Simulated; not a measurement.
# Se6Gd2Ba2Au2, PBE: a self-consistent calculation at fixed positions

Program: an electronic-structure code (development build), plane waves with its own PAW datasets. The cell is a slab in vacuum. It was generated, and needn't be a real material.

## Input

Lengths are in Å, energies in eV and positions fractional. Keys for the starting density, mixing and convergence are left out.

```yaml
crystal:
  lattice:
    - [6.876458, 0.0, 0.0]
    - [0.946034, -4.125446, 0.0]
    - [0.0, 0.0, 18.056814]
  atoms:
    - { symbol: Se, position: [0.343146, 0.306407, 0.347425] }
    - { symbol: Se, position: [0.732361, 0.62491, 0.061285] }
    - { symbol: Se, position: [0.794367, 0.588941, 0.404911] }
    - { symbol: Se, position: [0.296942, 0.336331, 0.114245] }
    - { symbol: Gd, position: [0.061765, 0.957725, 0.375516] }
    - { symbol: Gd, position: [0.023828, 0.985833, 0.086477] }
    - { symbol: Ba, position: [0.530021, 0.729954, 0.233777] }
    - { symbol: Ba, position: [0.585229, 0.171687, 0.520605] }
    - { symbol: Se, position: [0.883301, 0.026919, 0.232838] }
    - { symbol: Se, position: [0.24889, 0.837305, 0.521865] }
    - { symbol: Au, position: [0.108916, 0.433132, 0.231641] }
    - { symbol: Au, position: [0.012856, 0.463131, 0.518972] }
kpoints:
  mp_grid: { grid: [3, 4, 1], shift: [0.5, 0.0, 0.0] }
magnetization:
  spin_polarized: false
scf:
  occupations: { method: fermi_dirac }
  lower_state_search: "off"
hamiltonian:
  pseudopotentials: { kind: paw }
  xc: pbe
basis:
  ecutwfc: 420
```

## Result

- Free energy: -89676.9947 eV per cell, -7473.0829 eV per atom (its zero depends on the PAW datasets)
- Energy extrapolated to zero smearing: -89676.1362 eV per cell
- Valence electrons: 190
- k-points at the start of the run: 7
- Spin: not polarised

Electrons near each atom are the smooth valence density's integral over a sphere (radii in Å: Se 1.40, Gd 1.40, Ba 1.40, Au 1.40). The spheres may overlap, only waves up to 11 Å⁻¹ are summed, and the values aren't ionic charges.

| Atom | Electrons |
|---|---|
| Se 1 | 15.16 |
| Se 2 | 14.92 |
| Se 3 | 15.15 |
| Se 4 | 15.14 |
| Gd 5 | 15.92 |
| Gd 6 | 15.85 |
| Ba 7 | 7.40 |
| Ba 8 | 7.38 |
| Se 9 | 15.22 |
| Se 10 | 15.12 |
| Au 11 | 18.00 |
| Au 12 | 17.86 |

Long-wave Fourier components of the smooth valence density, as its integral over the cell times exp(-iG·r), in electrons:

| h k l | d, Å | Re | Im |
|---|---|---|---|
| 0 0 1 | 18.057 | -31.9 | -98.0 |
| 0 0 2 | 9.028 | 21.0 | -14.9 |
| 1 0 0 | 6.702 | 47.2 | -17.5 |
| 1 0 1 | 6.284 | -18.0 | -12.7 |
| 1 0 -1 | 6.284 | -0.29 | 38.1 |
| 0 0 3 | 6.019 | -23.4 | -18.7 |
| 1 0 2 | 5.382 | -1.51 | 0.27 |
| 1 0 -2 | 5.382 | 8.30 | 8.42 |
| 0 0 4 | 4.514 | 7.00 | -29.7 |
| 1 0 3 | 4.478 | -2.12 | 10.3 |
| 1 0 -3 | 4.478 | -21.2 | 12.8 |
| 0 1 0 | 4.125 | -11.8 | -2.33 |
| 0 1 1 | 4.022 | -5.39 | -0.67 |
| 0 1 -1 | 4.022 | 14.9 | -6.15 |

This state isn't known to be the ground state.
